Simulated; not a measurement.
# CoPNi2S4, PBE +U: a self-consistent calculation at fixed positions

Program: an electronic-structure code (development build), plane waves with its own PAW datasets. The cell is a known structure type with other elements put in, then strained and with its atoms displaced. It was generated, and needn't be a real material.

## Input

Lengths are in Å, energies in eV and positions fractional. Keys for the starting density, mixing and convergence are left out.

```yaml
crystal:
  lattice:
    - [-0.005304, 5.081805, 0.067555]
    - [5.260696, -0.005304, 0.066061]
    - [2.56297, 2.472061, -5.178639]
  atoms:
    - { symbol: Co, position: [0.986614, 8.7e-05, 0.99723] }
    - { symbol: P, position: [0.508167, 0.507205, 0.994993] }
    - { symbol: Ni, position: [0.755829, 0.233659, 0.502603] }
    - { symbol: Ni, position: [0.254195, 0.746564, 0.498278] }
    - { symbol: S, position: [0.389803, 0.394537, 0.753445] }
    - { symbol: S, position: [0.608315, 0.132012, 0.252113] }
    - { symbol: S, position: [0.834238, 0.849792, 0.764868] }
    - { symbol: S, position: [0.148958, 0.613684, 0.240477] }
kpoints:
  mp_grid: { grid: [4, 4, 4], shift: [0.5, 0.0, 0.5] }
magnetization:
  spin_polarized: true
scf:
  occupations: { method: cold, width: 0.0268 }
hamiltonian:
  pseudopotentials: { kind: paw }
  xc: pbe
  hubbard:
    projectors: all-electron-ortho-atomic
    sites:
      - { species: Co, l: d, u_eff: 3.5 }
      - { species: Ni, l: d, u_eff: 6.0 }
    double_counting: amf
basis:
  ecutwfc: 420
```

## Result

- Free energy: -21174.1436 eV per cell, -2646.7680 eV per atom (its zero depends on the PAW datasets)
- Energy extrapolated to zero smearing: -21174.1436 eV per cell
- Valence electrons: 82
- k-points at the start of the run: 32
- Spin: collinear
- Total spin moment of the cell: about 0.0 μB

Electrons near each atom are the smooth valence density's integral over a sphere (radii in Å: Co 1.39, P 1.39, Ni 1.38, S 1.32). The spheres may overlap, only waves up to 11 Å⁻¹ are summed, and the values aren't ionic charges. The spin moments are the program's own, from other spheres that don't overlap.

| Atom | Electrons | Spin moment, μB |
|---|---|---|
| Co 1 | 16.53 | 0.01 |
| P 2 | 5.24 | 0.00 |
| Ni 3 | 17.72 | 0.83 |
| Ni 4 | 17.73 | -0.83 |
| S 5 | 5.60 | 0.00 |
| S 6 | 5.58 | 0.00 |
| S 7 | 5.71 | 0.00 |
| S 8 | 5.57 | -0.01 |

Long-wave Fourier components of the smooth valence density, as its integral over the cell times exp(-iG·r), in electrons:

| h k l | d, Å | Re | Im |
|---|---|---|---|
| 0 0 1 | 5.243 | -13.0 | 0.41 |
| 0 1 0 | 4.749 | 11.8 | 0.73 |
| 0 1 1 | 4.655 | 9.62 | 0.18 |
| 1 0 0 | 4.619 | 9.83 | 1.63 |
| 1 0 1 | 4.526 | 9.66 | 1.27 |
| 1 -1 0 | 3.659 | -13.2 | 4.58 |
| 1 1 1 | 3.650 | -13.2 | 0.25 |
| 1 1 0 | 3.047 | 41.0 | 12.2 |
| 1 -1 -1 | 3.002 | 41.6 | -11.9 |
| 1 -1 1 | 2.998 | 41.1 | 9.07 |
| 1 1 2 | 2.946 | 40.8 | -7.85 |
| 0 1 -1 | 2.945 | 10.2 | 0.42 |
| 1 0 -1 | 2.915 | 12.4 | 1.22 |
| 0 1 2 | 2.878 | 11.9 | 0.57 |

This state isn't known to be the ground state.
